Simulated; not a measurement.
# K2Au4, r2SCAN: a self-consistent calculation at fixed positions

Program: an electronic-structure code (development build), plane waves with its own PAW datasets. The cell is a known structure type with other elements put in, at an estimated volume. It was generated, and needn't be a real material.

## Input

Lengths are in Å, energies in eV and positions fractional. Keys for the starting density, mixing and convergence are left out.

```yaml
crystal:
  lattice:
    - [0.0, 4.244031, 4.244031]
    - [4.244031, 0.0, 4.244031]
    - [4.244031, 4.244031, 0.0]
  atoms:
    - { symbol: K, position: [0.0, 0.0, 0.0] }
    - { symbol: K, position: [0.25, 0.25, 0.25] }
    - { symbol: Au, position: [0.625, 0.625, 0.625] }
    - { symbol: Au, position: [0.125, 0.625, 0.625] }
    - { symbol: Au, position: [0.625, 0.625, 0.125] }
    - { symbol: Au, position: [0.625, 0.125, 0.625] }
kpoints:
  mp_grid: { grid: [4, 4, 4], shift: [0.0, 0.0, 0.0] }
magnetization:
  spin_polarized: false
scf:
  occupations: { method: methfessel_paxton, width: 0.2748 }
  lower_state_search: "off"
hamiltonian:
  pseudopotentials: { kind: paw }
  xc: r2scan
basis:
  ecutwfc: 500
```

## Result

- Free energy: -55740.6293 eV per cell, -9290.1049 eV per atom (its zero depends on the PAW datasets)
- Energy extrapolated to zero smearing: -55740.6221 eV per cell
- Valence electrons: 94
- k-points at the start of the run: 8
- Spin: not polarised

Electrons near each atom are the smooth valence density's integral over a sphere (radii in Å: K 1.40, Au 1.40). The spheres may overlap, only waves up to 11 Å⁻¹ are summed, and the values aren't ionic charges.

| Atom | Electrons |
|---|---|
| K 1 | 7.84 |
| K 2 | 7.84 |
| Au 3 | 17.73 |
| Au 4 | 17.73 |
| Au 5 | 17.73 |
| Au 6 | 17.73 |

Long-wave Fourier components of the smooth valence density, as the integral over the cell of the density times exp(-iG·r), in electrons:

| h k l | d, Å | Re | Im |
|---|---|---|---|
| 0 0 1 | 4.901 | -15.4 | 15.4 |
| 0 1 0 | 4.901 | -15.4 | 15.4 |
| 1 0 0 | 4.901 | -15.4 | 15.4 |
| 1 1 1 | 4.901 | -15.4 | -15.4 |
| 0 1 -1 | 3.001 | 10.0 | 0.00 |
| 1 0 -1 | 3.001 | 10.0 | 0.00 |
| 1 1 2 | 3.001 | 10.0 | 0.00 |
| 1 2 1 | 3.001 | 10.0 | 0.00 |
| 1 -1 0 | 3.001 | 10.0 | 0.00 |
| 2 1 1 | 3.001 | 10.0 | 0.00 |
| 0 1 2 | 2.559 | 18.4 | 18.4 |
| 0 2 1 | 2.559 | 18.4 | 18.4 |
| 1 0 2 | 2.559 | 18.4 | 18.4 |
| 1 1 -1 | 2.559 | 18.4 | -18.4 |

This state isn't known to be the ground state.
